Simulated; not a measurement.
# ZnTb, PBE: a self-consistent calculation at fixed positions

Program: an electronic-structure code (development build), plane waves with its own PAW datasets. The cell matches entry 1527842 of the Crystallography Open Database, at 1.026 times its volume per atom.

## Input

Lengths are in Å, energies in eV and positions fractional. Keys for the starting density, mixing and convergence are left out.

```yaml
crystal:
  lattice:
    - [3.591725, 0.0, 0.0]
    - [0.0, 3.591725, 0.0]
    - [0.0, 0.0, 3.591725]
  atoms:
    - { symbol: Zn, position: [0.5, 0.5, 0.5] }
    - { symbol: Tb, position: [0.0, 0.0, 0.0] }
kpoints:
  mp_grid: { grid: [5, 5, 5], shift: [0.5, 0.5, 0.5] }
magnetization:
  spin_polarized: false
scf:
  occupations: { method: fermi_dirac }
  lower_state_search: "off"
hamiltonian:
  pseudopotentials: { kind: paw }
  xc: pbe
basis:
  ecutwfc: 420
```

## Result

- Free energy: -13258.5364 eV per cell, -6629.2682 eV per atom (its zero depends on the PAW datasets)
- Energy extrapolated to zero smearing: -13258.1410 eV per cell
- Valence electrons: 31
- k-points at the start of the run: 10
- Spin: not polarised

Electrons near each atom are the smooth valence density's integral over a sphere (radii in Å: Zn 1.40, Tb 1.40). The spheres may overlap, only waves up to 11 Å⁻¹ are summed, and the values aren't ionic charges.

| Atom | Electrons |
|---|---|
| Zn 1 | 11.20 |
| Tb 2 | 16.93 |

Long-wave Fourier components of the smooth valence density, as its integral over the cell times exp(-iG·r), in electrons:

| h k l | d, Å | Re | Im |
|---|---|---|---|
| 0 0 1 | 3.592 | 3.87 | 0.00 |
| 0 1 0 | 3.592 | 3.87 | 0.00 |
| 1 0 0 | 3.592 | 3.87 | 0.00 |
| 0 1 1 | 2.540 | 17.7 | 0.00 |
| 0 1 -1 | 2.540 | 17.7 | 0.00 |
| 1 0 1 | 2.540 | 17.7 | 0.00 |
| 1 0 -1 | 2.540 | 17.7 | 0.00 |
| 1 1 0 | 2.540 | 17.7 | 0.00 |
| 1 -1 0 | 2.540 | 17.7 | 0.00 |
| 1 1 1 | 2.074 | 1.71 | 0.00 |
| 1 1 -1 | 2.074 | 1.71 | 0.00 |
| 1 -1 1 | 2.074 | 1.71 | 0.00 |
| 1 -1 -1 | 2.074 | 1.71 | 0.00 |
| 0 0 2 | 1.796 | 12.4 | 0.00 |

This state isn't known to be the ground state.
